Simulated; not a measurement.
# Hf8Cu2Si8, r2SCAN: a self-consistent calculation at fixed positions

Program: an electronic-structure code (development build), plane waves with its own PAW datasets. The cell is strained, with displaced atoms. It was generated, and needn't be a real material.

## Input

Lengths are in Å, energies in eV and positions fractional. Keys for the starting density, mixing and convergence are left out.

```yaml
crystal:
  lattice:
    - [4.781923, 5.577039, 0.011057]
    - [4.764823, -1.844277, -0.00192]
    - [-1.86752, 1.836918, -7.999711]
  atoms:
    - { symbol: Hf, position: [0.047494, 0.77252, 0.628223] }
    - { symbol: Hf, position: [0.559519, 0.295163, 0.609765] }
    - { symbol: Hf, position: [0.43015, 0.706772, 0.385119] }
    - { symbol: Hf, position: [0.937417, 0.188784, 0.37147] }
    - { symbol: Hf, position: [0.384753, 0.977331, 0.832554] }
    - { symbol: Hf, position: [0.875458, 0.47837, 0.854084] }
    - { symbol: Hf, position: [0.102207, 0.542521, 0.160854] }
    - { symbol: Hf, position: [0.612174, 0.047122, 0.153235] }
    - { symbol: Cu, position: [0.977953, 0.971248, 0.994538] }
    - { symbol: Cu, position: [0.501067, 0.474978, 0.017898] }
    - { symbol: Si, position: [0.188672, 0.22284, 0.613038] }
    - { symbol: Si, position: [0.684823, 0.683071, 0.602943] }
    - { symbol: Si, position: [0.314701, 0.287823, 0.398805] }
    - { symbol: Si, position: [0.799095, 0.804217, 0.392462] }
    - { symbol: Si, position: [0.209649, 0.555642, 0.869534] }
    - { symbol: Si, position: [0.744289, 0.033766, 0.86279] }
    - { symbol: Si, position: [0.261256, 0.994654, 0.14852] }
    - { symbol: Si, position: [0.777356, 0.483317, 0.143325] }
kpoints:
  mp_grid: { grid: [3, 4, 3], shift: [0.5, 0.0, 0.0] }
magnetization:
  spin_polarized: false
scf:
  occupations: { method: fermi_dirac }
  lower_state_search: "off"
hamiltonian:
  pseudopotentials: { kind: paw }
  xc: r2scan
basis:
  ecutwfc: 500
```

## Result

- Free energy: -144250.4950 eV per cell, -8013.9164 eV per atom (its zero depends on the PAW datasets)
- Energy extrapolated to zero smearing: -144250.3958 eV per cell
- Valence electrons: 278
- k-points at the start of the run: 19
- Spin: not polarised

Electrons near each atom are the smooth valence density's integral over a sphere (radii in Å: Hf 1.40, Cu 1.40, Si 1.40). The spheres may overlap, only waves up to 11 Å⁻¹ are summed, and the values aren't ionic charges.

| Atom | Electrons |
|---|---|
| Hf 1 | 24.15 |
| Hf 2 | 24.19 |
| Hf 3 | 24.11 |
| Hf 4 | 24.13 |
| Hf 5 | 24.07 |
| Hf 6 | 24.23 |
| Hf 7 | 24.25 |
| Hf 8 | 24.20 |
| Cu 9 | 19.34 |
| Cu 10 | 18.99 |
| Si 11 | 4.04 |
| Si 12 | 4.01 |
| Si 13 | 4.10 |
| Si 14 | 4.06 |
| Si 15 | 4.00 |
| Si 16 | 4.20 |
| Si 17 | 3.82 |
| Si 18 | 4.04 |

Long-wave Fourier components of the smooth valence density, as its integral over the cell times exp(-iG·r), in electrons:

| h k l | d, Å | Re | Im |
|---|---|---|---|
| 0 0 1 | 8.002 | 17.3 | -2.40 |
| 1 0 0 | 6.871 | 1.49 | 5.65 |
| 1 0 1 | 5.575 | 4.57 | 5.73 |
| 1 0 -1 | 4.914 | 3.72 | 4.93 |
| 0 1 -1 | 4.644 | 4.01 | -1.34 |
| 1 1 0 | 4.643 | 25.2 | 14.2 |
| 0 1 0 | 4.581 | -1.25 | 1.26 |
| 1 1 -1 | 4.485 | -34.2 | 12.7 |
| 0 0 2 | 4.001 | 5.46 | -2.48 |
| 1 1 1 | 3.670 | -18.4 | -2.15 |
| 1 0 2 | 3.666 | -4.32 | 11.3 |
| 0 1 -2 | 3.619 | -3.90 | -9.02 |
| 0 1 1 | 3.532 | -3.87 | 0.03 |
| 1 1 -2 | 3.444 | -56.2 | 5.13 |

This state isn't known to be the ground state.
